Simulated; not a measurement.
# La12S12F12, PBEsol: a self-consistent calculation at fixed positions

Program: an electronic-structure code (development build), plane waves with its own PAW datasets. The cell is a slab in vacuum. It was generated, and needn't be a real material.

## Input

Lengths are in Å, energies in eV and positions fractional. Keys for the starting density, mixing and convergence are left out.

```yaml
crystal:
  lattice:
    - [4.125732, 0.0, 0.0]
    - [-0.070588, -7.064936, 0.0]
    - [0.0, 0.0, 34.00745]
  atoms:
    - { symbol: La, position: [0.255723, 0.222949, 0.091504] }
    - { symbol: La, position: [0.241565, 0.224207, 0.211305] }
    - { symbol: La, position: [0.270434, 0.217408, 0.330884] }
    - { symbol: La, position: [0.282767, 0.23026, 0.45776] }
    - { symbol: La, position: [0.239604, 0.254747, 0.572229] }
    - { symbol: La, position: [0.213205, 0.240991, 0.693537] }
    - { symbol: La, position: [0.744906, 0.793059, 0.025884] }
    - { symbol: La, position: [0.726848, 0.745029, 0.147913] }
    - { symbol: La, position: [0.767606, 0.776944, 0.270679] }
    - { symbol: La, position: [0.75104, 0.765967, 0.396568] }
    - { symbol: La, position: [0.767965, 0.797016, 0.508498] }
    - { symbol: La, position: [0.750363, 0.796426, 0.629853] }
    - { symbol: S, position: [0.223168, 0.623738, 0.087004] }
    - { symbol: S, position: [0.271369, 0.68672, 0.212513] }
    - { symbol: S, position: [0.249462, 0.670798, 0.329908] }
    - { symbol: S, position: [0.284816, 0.679493, 0.448911] }
    - { symbol: S, position: [0.25512, 0.658621, 0.580512] }
    - { symbol: S, position: [0.246712, 0.688291, 0.691504] }
    - { symbol: S, position: [0.819211, 0.338728, 0.031252] }
    - { symbol: S, position: [0.754818, 0.374269, 0.148383] }
    - { symbol: S, position: [0.754241, 0.373294, 0.27165] }
    - { symbol: S, position: [0.782007, 0.347493, 0.385005] }
    - { symbol: S, position: [0.753105, 0.374463, 0.517309] }
    - { symbol: S, position: [0.757177, 0.375003, 0.638919] }
    - { symbol: F, position: [0.792081, 0.999862, 0.095509] }
    - { symbol: F, position: [0.730239, 0.997458, 0.219793] }
    - { symbol: F, position: [0.765497, 0.017831, 0.339556] }
    - { symbol: F, position: [0.733552, 0.023094, 0.453624] }
    - { symbol: F, position: [0.768731, 0.047106, 0.572407] }
    - { symbol: F, position: [0.779298, 0.013896, 0.687285] }
    - { symbol: F, position: [0.323668, 0.988931, 0.032408] }
    - { symbol: F, position: [0.248652, 0.981605, 0.154618] }
    - { symbol: F, position: [0.235275, 0.010316, 0.276831] }
    - { symbol: F, position: [0.268282, 0.023457, 0.389273] }
    - { symbol: F, position: [0.281913, 0.026729, 0.514127] }
    - { symbol: F, position: [0.275912, 0.012351, 0.631143] }
kpoints:
  mp_grid: { grid: [4, 3, 1], shift: [0.0, 0.5, 0.0] }
magnetization:
  spin_polarized: false
scf:
  occupations: { method: gaussian, width: 0.0506 }
  lower_state_search: "off"
hamiltonian:
  pseudopotentials: { kind: paw }
  xc: pbesol
basis:
  ecutwfc: 420
```

## Result

- Free energy: -94228.0354 eV per cell, -2617.4454 eV per atom (its zero depends on the PAW datasets)
- Energy extrapolated to zero smearing: -94228.0330 eV per cell
- Valence electrons: 288
- k-points at the start of the run: 7
- Spin: not polarised

Electrons near each atom are the smooth valence density's integral over a sphere (radii in Å: La 1.40, S 1.32, F 0.96). The spheres may overlap, only waves up to 11 Å⁻¹ are summed, and the values aren't ionic charges.

| Atom | Electrons |
|---|---|
| La 1 | 8.13 |
| La 2 | 8.02 |
| La 3 | 8.15 |
| La 4 | 8.08 |
| La 5 | 8.13 |
| La 6 | 8.09 |
| La 7 | 8.09 |
| La 8 | 8.15 |
| La 9 | 8.16 |
| La 10 | 8.12 |
| La 11 | 8.07 |
| La 12 | 8.16 |
| S 13 | 5.29 |
| S 14 | 5.34 |
| S 15 | 5.29 |
| S 16 | 5.40 |
| S 17 | 5.35 |
| S 18 | 5.16 |
| S 19 | 5.18 |
| S 20 | 5.39 |
| S 21 | 5.32 |
| S 22 | 5.29 |
| S 23 | 5.36 |
| S 24 | 5.30 |
| F 25 | 6.68 |
| F 26 | 6.70 |
| F 27 | 6.69 |
| F 28 | 6.71 |
| F 29 | 6.69 |
| F 30 | 6.67 |
| F 31 | 6.68 |
| F 32 | 6.67 |
| F 33 | 6.71 |
| F 34 | 6.68 |
| F 35 | 6.71 |
| F 36 | 6.68 |

Long-wave Fourier components of the smooth valence density, as the integral over the cell of the density times exp(-iG·r), in electrons:

| h k l | d, Å | Re | Im |
|---|---|---|---|
| 0 0 1 | 34.007 | -63.6 | -73.5 |
| 0 0 2 | 17.004 | 10.7 | -61.4 |
| 0 0 3 | 11.336 | 20.7 | -9.15 |
| 0 0 4 | 8.502 | -11.4 | -4.91 |
| 0 1 0 | 7.065 | 58.8 | -3.14 |
| 0 1 1 | 6.917 | -11.5 | -8.72 |
| 0 1 -1 | 6.917 | -18.5 | 22.2 |
| 0 0 5 | 6.801 | -9.42 | -23.3 |
| 0 1 2 | 6.524 | 2.18 | -8.37 |
| 0 1 -2 | 6.524 | 3.95 | 10.2 |
| 0 1 3 | 5.996 | 5.55 | -1.23 |
| 0 1 -3 | 5.996 | 6.86 | 1.92 |
| 0 0 6 | 5.668 | 10.5 | -13.3 |
| 0 1 4 | 5.434 | -4.07 | 0.10 |

This state isn't known to be the ground state.
